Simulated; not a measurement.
# Sc6Co2C8, LDA +U: a self-consistent calculation at fixed positions

Program: an electronic-structure code (development build), plane waves with its own PAW datasets. The cell matches entry 2300713 of the Crystallography Open Database, at 0.978 times its volume per atom.

## Input

Lengths are in Å, energies in eV and positions fractional. Keys for the starting density, mixing and convergence are left out.

```yaml
crystal:
  lattice:
    - [-3.35801575, 4.33772653, 11.89351013]
    - [1.67900788, -2.16886326, 5.94675507]
    - [1.67900788, 2.16886326, -5.94675507]
  atoms:
    - { symbol: Sc, position: [0.0, 0.5, 0.5] }
    - { symbol: Sc, position: [0.5, 0.5, 0.5] }
    - { symbol: Sc, position: [0.34403, 0.68806, 0.0] }
    - { symbol: Sc, position: [0.84403, 0.68806, 0.0] }
    - { symbol: Sc, position: [0.15597, 0.31194, 0.0] }
    - { symbol: Sc, position: [0.65597, 0.31194, 0.0] }
    - { symbol: Co, position: [0.25, 0.0, 0.5] }
    - { symbol: Co, position: [0.75, 0.0, 0.5] }
    - { symbol: C, position: [0.020685, 0.87507, 0.1663] }
    - { symbol: C, position: [0.520685, 0.87507, 0.1663] }
    - { symbol: C, position: [0.354385, 0.87507, 0.8337] }
    - { symbol: C, position: [0.854385, 0.87507, 0.8337] }
    - { symbol: C, position: [0.479315, 0.12493, 0.8337] }
    - { symbol: C, position: [0.979315, 0.12493, 0.8337] }
    - { symbol: C, position: [0.145615, 0.12493, 0.1663] }
    - { symbol: C, position: [0.645615, 0.12493, 0.1663] }
kpoints:
  mp_grid: { grid: [3, 6, 7], shift: [0.0, 0.5, 0.5] }
magnetization:
  spin_polarized: true
scf:
  occupations: { method: fermi_dirac, width: 0.1429 }
hamiltonian:
  pseudopotentials: { kind: paw }
  xc: lda
  hubbard:
    projectors: all-electron-ortho-atomic
    sites: [{ species: Co, l: d, u_eff: 1.66 }]
basis:
  ecutwfc: 420
```

## Result

- Free energy: -24610.2250 eV per cell, -1538.1391 eV per atom (its zero depends on the PAW datasets)
- Energy extrapolated to zero smearing: -24610.0188 eV per cell
- Valence electrons: 132
- k-points at the start of the run: 63
- Spin: collinear, with every site's spin moment under 0.01 μB

Electrons near each atom are the smooth valence density's integral over a sphere (radii in Å: Sc 1.40, Co 1.39, C 1.06). The spheres may overlap, only waves up to 11 Å⁻¹ are summed, and the values aren't ionic charges.

| Atom | Electrons |
|---|---|
| Sc 1 | 10.09 |
| Sc 2 | 10.09 |
| Sc 3 | 9.96 |
| Sc 4 | 9.96 |
| Sc 5 | 9.96 |
| Sc 6 | 9.96 |
| Co 7 | 17.33 |
| Co 8 | 17.33 |
| C 9 | 4.13 |
| C 10 | 4.13 |
| C 11 | 4.13 |
| C 12 | 4.13 |
| C 13 | 4.13 |
| C 14 | 4.13 |
| C 15 | 4.13 |
| C 16 | 4.13 |

Long-wave Fourier components of the smooth valence density, as its integral over the cell times exp(-iG·r), in electrons:

| h k l | d, Å | Re | Im |
|---|---|---|---|
| 2 1 -1 | 5.947 | 23.4 | 0.00 |
| 0 1 -1 | 4.075 | -16.5 | 0.00 |
| 2 0 0 | 4.075 | -16.5 | 0.00 |
| 2 0 -1 | 3.232 | 16.7 | 0.00 |
| 0 1 0 | 3.232 | 16.7 | 0.00 |
| 4 2 -2 | 2.973 | 19.6 | 0.00 |
| 2 2 -2 | 2.926 | 4.08 | 0.00 |
| 4 1 -1 | 2.926 | 4.08 | 0.00 |
| 2 -1 0 | 2.655 | -3.90 | 0.00 |
| 0 0 1 | 2.655 | -3.90 | 0.00 |
| 4 1 -2 | 2.562 | 20.9 | 0.00 |
| 2 2 -1 | 2.562 | 20.9 | 0.00 |
| 0 2 -1 | 2.425 | -47.3 | 0.00 |
| 2 1 -2 | 2.425 | -47.3 | 0.00 |

This state isn't known to be the ground state.
